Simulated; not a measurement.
# N2B8Br4Cu2, r2SCAN: a self-consistent calculation at fixed positions

Program: an electronic-structure code (development build), plane waves with its own PAW datasets. The cell is a slab in vacuum. It was generated, and needn't be a real material.

## Input

Lengths are in Å, energies in eV and positions fractional. Keys for the starting density, mixing and convergence are left out.

```yaml
crystal:
  lattice:
    - [9.044136, 0.0, 0.0]
    - [2.7044, 6.263988, 0.0]
    - [0.0, 0.0, 23.38137827]
  atoms:
    - { symbol: "N", position: [0.961818, 0.577837, 0.59574764] }
    - { symbol: "N", position: [0.859456, 0.101139, 0.37524391] }
    - { symbol: B, position: [0.102754, 0.498593, 0.6362702] }
    - { symbol: B, position: [0.527166, 0.788278, 0.63646283] }
    - { symbol: B, position: [0.021026, 0.53222, 0.52736909] }
    - { symbol: B, position: [0.815776, 0.129985, 0.43662724] }
    - { symbol: B, position: [0.845694, 0.443799, 0.60636235] }
    - { symbol: B, position: [0.96925, 0.861606, 0.36550003] }
    - { symbol: B, position: [0.971121, 0.218411, 0.36353717] }
    - { symbol: B, position: [0.860403, 0.808856, 0.60280994] }
    - { symbol: Br, position: [0.219474, 0.937172, 0.52375491] }
    - { symbol: Br, position: [0.614044, 0.730911, 0.45029418] }
    - { symbol: Cu, position: [0.423649, 0.075026, 0.4858548] }
    - { symbol: Cu, position: [0.416782, 0.582951, 0.48100179] }
    - { symbol: Br, position: [0.299271, 0.380721, 0.41146147] }
    - { symbol: Br, position: [0.526313, 0.283332, 0.55674753] }
kpoints:
  mp_grid: { grid: [2, 3, 1], shift: [0.0, 0.0, 0.0] }
magnetization:
  spin_polarized: false
scf:
  occupations: { method: gaussian, width: 0.0665 }
  lower_state_search: "off"
hamiltonian:
  pseudopotentials: { kind: paw }
  xc: r2scan
efield:
  axis: 3
  dipole_correction: true
basis:
  ecutwfc: 500
```

## Result

- Free energy: -26426.8393 eV per cell, -1651.6775 eV per atom (its zero depends on the PAW datasets)
- Energy extrapolated to zero smearing: -26426.8115 eV per cell
- Valence electrons: 100
- k-points at the start of the run: 4
- Spin: not polarised

Electrons near each atom are the smooth valence density's integral over a sphere (radii in Å: N 1.02, B 1.15, Br 1.40, Cu 1.40). The spheres may overlap, only waves up to 11 Å⁻¹ are summed, and the values aren't ionic charges.

| Atom | Electrons |
|---|---|
| N 1 | 5.41 |
| N 2 | 5.28 |
| B 3 | 2.59 |
| B 4 | 1.74 |
| B 5 | 2.20 |
| B 6 | 2.65 |
| B 7 | 2.27 |
| B 8 | 2.45 |
| B 9 | 2.49 |
| B 10 | 2.66 |
| Br 11 | 6.05 |
| Br 12 | 6.08 |
| Cu 13 | 18.18 |
| Cu 14 | 18.14 |
| Br 15 | 6.01 |
| Br 16 | 6.03 |

Long-wave Fourier components of the smooth valence density, as its integral over the cell times exp(-iG·r), in electrons:

| h k l | d, Å | Re | Im |
|---|---|---|---|
| 0 0 1 | 23.381 | -88.9 | -4.04 |
| 0 0 2 | 11.691 | 62.2 | 7.28 |
| 1 0 0 | 8.303 | -24.6 | -13.8 |
| 1 0 1 | 7.825 | 26.2 | 17.0 |
| 1 0 -1 | 7.825 | 28.7 | 13.0 |
| 0 0 3 | 7.794 | -34.2 | -9.42 |
| 1 0 2 | 6.770 | -30.6 | -24.1 |
| 1 0 -2 | 6.770 | -36.6 | -11.9 |
| 1 1 0 | 6.357 | -2.86 | 3.95 |
| 0 1 0 | 6.264 | -2.66 | 0.01 |
| 1 1 1 | 6.134 | 3.37 | -10.9 |
| 1 1 -1 | 6.134 | 1.55 | 5.39 |
| 0 1 1 | 6.051 | -2.82 | -6.43 |
| 0 1 -1 | 6.051 | 6.81 | 5.58 |

This state isn't known to be the ground state.
